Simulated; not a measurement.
# Gd2Pd2K2O6, PBE: a self-consistent calculation at fixed positions

Program: an electronic-structure code (development build), plane waves with its own PAW datasets. The cell is strained, with displaced atoms. It was generated, and needn't be a real material.

## Input

Lengths are in Å, energies in eV and positions fractional. Keys for the starting density, mixing and convergence are left out.

```yaml
crystal:
  lattice:
    - [-0.111137, 3.846339, 0.021912]
    - [6.351703, -2.108244, -0.107438]
    - [1.868965, -0.091587, -6.967213]
  atoms:
    - { symbol: Gd, position: [0.601524, 0.29012, 0.93991] }
    - { symbol: Gd, position: [0.310069, 0.679648, 0.064025] }
    - { symbol: Pd, position: [0.974121, 0.954111, 0.25416] }
    - { symbol: Pd, position: [0.024426, 0.987696, 0.778732] }
    - { symbol: K, position: [0.355608, 0.696849, 0.578432] }
    - { symbol: K, position: [0.648794, 0.28885, 0.442212] }
    - { symbol: O, position: [0.798464, 0.6444, 0.870058] }
    - { symbol: O, position: [0.220884, 0.359826, 0.152734] }
    - { symbol: O, position: [0.444428, 0.957432, 0.788499] }
    - { symbol: O, position: [0.462567, 0.031025, 0.170409] }
    - { symbol: O, position: [0.076463, 0.272523, 0.753609] }
    - { symbol: O, position: [0.906155, 0.710622, 0.258831] }
kpoints:
  mp_grid: { grid: [5, 3, 3], shift: [0.0, 0.5, 0.5] }
magnetization:
  spin_polarized: false
scf:
  occupations: { method: fermi_dirac }
  lower_state_search: "off"
hamiltonian:
  pseudopotentials: { kind: paw }
  xc: pbe
basis:
  ecutwfc: 420
```

## Result

- Free energy: -39076.3996 eV per cell, -3256.3666 eV per atom (its zero depends on the PAW datasets)
- Energy extrapolated to zero smearing: -39075.6606 eV per cell
- Valence electrons: 126
- k-points at the start of the run: 23
- Spin: not polarised

Electrons near each atom are the smooth valence density's integral over a sphere (radii in Å: Gd 1.40, Pd 1.40, K 1.40, O 0.95). The spheres may overlap, only waves up to 11 Å⁻¹ are summed, and the values aren't ionic charges.

| Atom | Electrons |
|---|---|
| Gd 1 | 16.27 |
| Gd 2 | 16.31 |
| Pd 3 | 18.85 |
| Pd 4 | 18.54 |
| K 5 | 7.95 |
| K 6 | 7.92 |
| O 7 | 5.70 |
| O 8 | 5.70 |
| O 9 | 5.91 |
| O 10 | 5.82 |
| O 11 | 5.76 |
| O 12 | 6.13 |

Long-wave Fourier components of the smooth valence density, as its integral over the cell times exp(-iG·r), in electrons:

| h k l | d, Å | Re | Im |
|---|---|---|---|
| 0 0 1 | 6.938 | 28.9 | 0.37 |
| 0 1 0 | 6.050 | 18.2 | 4.90 |
| 0 1 1 | 5.339 | 6.08 | 1.97 |
| 0 1 -1 | 4.045 | -12.0 | -2.55 |
| 1 -1 0 | 3.719 | 5.98 | -9.44 |
| 1 0 0 | 3.606 | 6.06 | -6.42 |
| 0 0 2 | 3.469 | -19.0 | 2.98 |
| 0 1 2 | 3.442 | -21.1 | -0.70 |
| 1 -1 -1 | 3.414 | -3.36 | -3.59 |
| 1 0 1 | 3.298 | -7.36 | -6.85 |
| 1 -1 1 | 3.157 | -2.82 | -4.34 |
| 1 0 -1 | 3.109 | -5.41 | -2.70 |
| 0 2 1 | 3.100 | -2.06 | -2.67 |
| 0 2 0 | 3.025 | -5.46 | 4.09 |

This state isn't known to be the ground state.
